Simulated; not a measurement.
# La3Mg3Au3, r2SCAN: a self-consistent calculation at fixed positions

Program: an electronic-structure code (development build), plane waves with its own PAW datasets. The cell is a slab in vacuum. It was generated, and needn't be a real material.

## Input

Lengths are in Å, energies in eV and positions fractional. Keys for the starting density, mixing and convergence are left out.

```yaml
crystal:
  lattice:
    - [8.755715, 0.0, 0.0]
    - [-3.354059, 6.969743, 0.0]
    - [0.0, 0.0, 20.01779848]
  atoms:
    - { symbol: La, position: [0.327541, 0.87544, 0.57537788] }
    - { symbol: La, position: [0.19792, 0.309964, 0.54776614] }
    - { symbol: La, position: [0.90751, 0.535809, 0.47344761] }
    - { symbol: Mg, position: [0.216144, 0.986053, 0.42462212] }
    - { symbol: Mg, position: [0.591288, 0.676597, 0.51803641] }
    - { symbol: Mg, position: [0.75648, 0.12133, 0.55722408] }
    - { symbol: Au, position: [0.291067, 0.647236, 0.44164252] }
    - { symbol: Au, position: [0.514519, 0.252818, 0.50170731] }
    - { symbol: Au, position: [0.902195, 0.949327, 0.47246085] }
kpoints:
  mp_grid: { grid: [3, 3, 1], shift: [0.5, 0.0, 0.0] }
magnetization:
  spin_polarized: false
scf:
  occupations: { method: fermi_dirac }
  lower_state_search: "off"
hamiltonian:
  pseudopotentials: { kind: paw }
  xc: r2scan
efield:
  axis: 3
  dipole_correction: true
basis:
  ecutwfc: 500
```

## Result

- Free energy: -64061.5443 eV per cell, -7117.9494 eV per atom (its zero depends on the PAW datasets)
- Energy extrapolated to zero smearing: -64061.3873 eV per cell
- Valence electrons: 120
- k-points at the start of the run: 5
- Spin: not polarised

Electrons near each atom are the smooth valence density's integral over a sphere (radii in Å: La 1.40, Mg 1.40, Au 1.40). The spheres may overlap, only waves up to 11 Å⁻¹ are summed, and the values aren't ionic charges.

| Atom | Electrons |
|---|---|
| La 1 | 8.14 |
| La 2 | 8.12 |
| La 3 | 8.10 |
| Mg 4 | 8.78 |
| Mg 5 | 8.83 |
| Mg 6 | 8.85 |
| Au 7 | 17.80 |
| Au 8 | 17.83 |
| Au 9 | 17.81 |

Long-wave Fourier components of the smooth valence density, as its integral over the cell times exp(-iG·r), in electrons:

| h k l | d, Å | Re | Im |
|---|---|---|---|
| 0 0 1 | 20.018 | -113 | -3.47 |
| 0 0 2 | 10.009 | 94.2 | 6.93 |
| 1 0 0 | 7.890 | -6.90 | -11.5 |
| 1 0 1 | 7.340 | 1.22 | 3.94 |
| 1 0 -1 | 7.340 | 12.4 | 13.7 |
| 0 1 0 | 6.970 | 11.8 | 4.60 |
| 1 -1 0 | 6.921 | -0.10 | 0.87 |
| 0 0 3 | 6.673 | -68.7 | -9.94 |
| 0 1 1 | 6.582 | -2.89 | -1.85 |
| 0 1 -1 | 6.582 | -18.0 | -5.13 |
| 1 -1 1 | 6.541 | -3.78 | -2.11 |
| 1 -1 -1 | 6.541 | 1.16 | 1.13 |
| 1 0 2 | 6.196 | 3.59 | 7.21 |
| 1 0 -2 | 6.196 | -16.7 | -10.7 |

This state isn't known to be the ground state.
